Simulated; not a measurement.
# Ca3NP, r2SCAN: a self-consistent calculation at fixed positions

Program: an electronic-structure code (development build), plane waves with its own PAW datasets. The cell matches entry 1527232 of the Crystallography Open Database, at 0.995 times its volume per atom.

## Input

Lengths are in Å, energies in eV and positions fractional. Keys for the starting density, mixing and convergence are left out.

```yaml
crystal:
  lattice:
    - [4.721895, 0.0, 0.0]
    - [0.0, 4.721895, 0.0]
    - [0.0, 0.0, 4.721895]
  atoms:
    - { symbol: Ca, position: [0.0, 0.5, 0.5] }
    - { symbol: Ca, position: [0.5, 0.0, 0.5] }
    - { symbol: Ca, position: [0.5, 0.5, 0.0] }
    - { symbol: "N", position: [0.5, 0.5, 0.5] }
    - { symbol: P, position: [0.0, 0.0, 0.0] }
kpoints:
  mp_grid: { grid: [4, 4, 4], shift: [0.0, 0.0, 0.0] }
magnetization:
  spin_polarized: false
scf:
  occupations: { method: methfessel_paxton, width: 0.0417 }
  lower_state_search: "off"
hamiltonian:
  pseudopotentials: { kind: paw }
  xc: r2scan
basis:
  ecutwfc: 500
```

## Result

- Free energy: -6615.0803 eV per cell, -1323.0161 eV per atom (its zero depends on the PAW datasets)
- Energy extrapolated to zero smearing: -6615.0803 eV per cell
- Valence electrons: 40
- k-points at the start of the run: 10
- Spin: not polarised

Electrons near each atom are the smooth valence density's integral over a sphere (radii in Å: Ca 1.40, N 1.02, P 1.39). The spheres may overlap, only waves up to 11 Å⁻¹ are summed, and the values aren't ionic charges.

| Atom | Electrons |
|---|---|
| Ca 1 | 8.56 |
| Ca 2 | 8.56 |
| Ca 3 | 8.56 |
| N 4 | 4.88 |
| P 5 | 4.32 |

Long-wave Fourier components of the smooth valence density, as its integral over the cell times exp(-iG·r), in electrons:

| h k l | d, Å | Re | Im |
|---|---|---|---|
| 0 0 1 | 4.722 | -8.63 | 0.00 |
| 0 1 0 | 4.722 | -8.63 | 0.00 |
| 1 0 0 | 4.722 | -8.63 | 0.00 |
| 0 1 1 | 3.339 | 0.18 | 0.00 |
| 0 1 -1 | 3.339 | 0.18 | 0.00 |
| 1 0 1 | 3.339 | 0.18 | 0.00 |
| 1 0 -1 | 3.339 | 0.18 | 0.00 |
| 1 1 0 | 3.339 | 0.18 | 0.00 |
| 1 -1 0 | 3.339 | 0.18 | 0.00 |
| 1 1 1 | 2.726 | 13.6 | 0.00 |
| 1 1 -1 | 2.726 | 13.6 | 0.00 |
| 1 -1 1 | 2.726 | 13.6 | 0.00 |
| 1 -1 -1 | 2.726 | 13.6 | 0.00 |
| 0 0 2 | 2.361 | 16.9 | 0.00 |

This state isn't known to be the ground state.
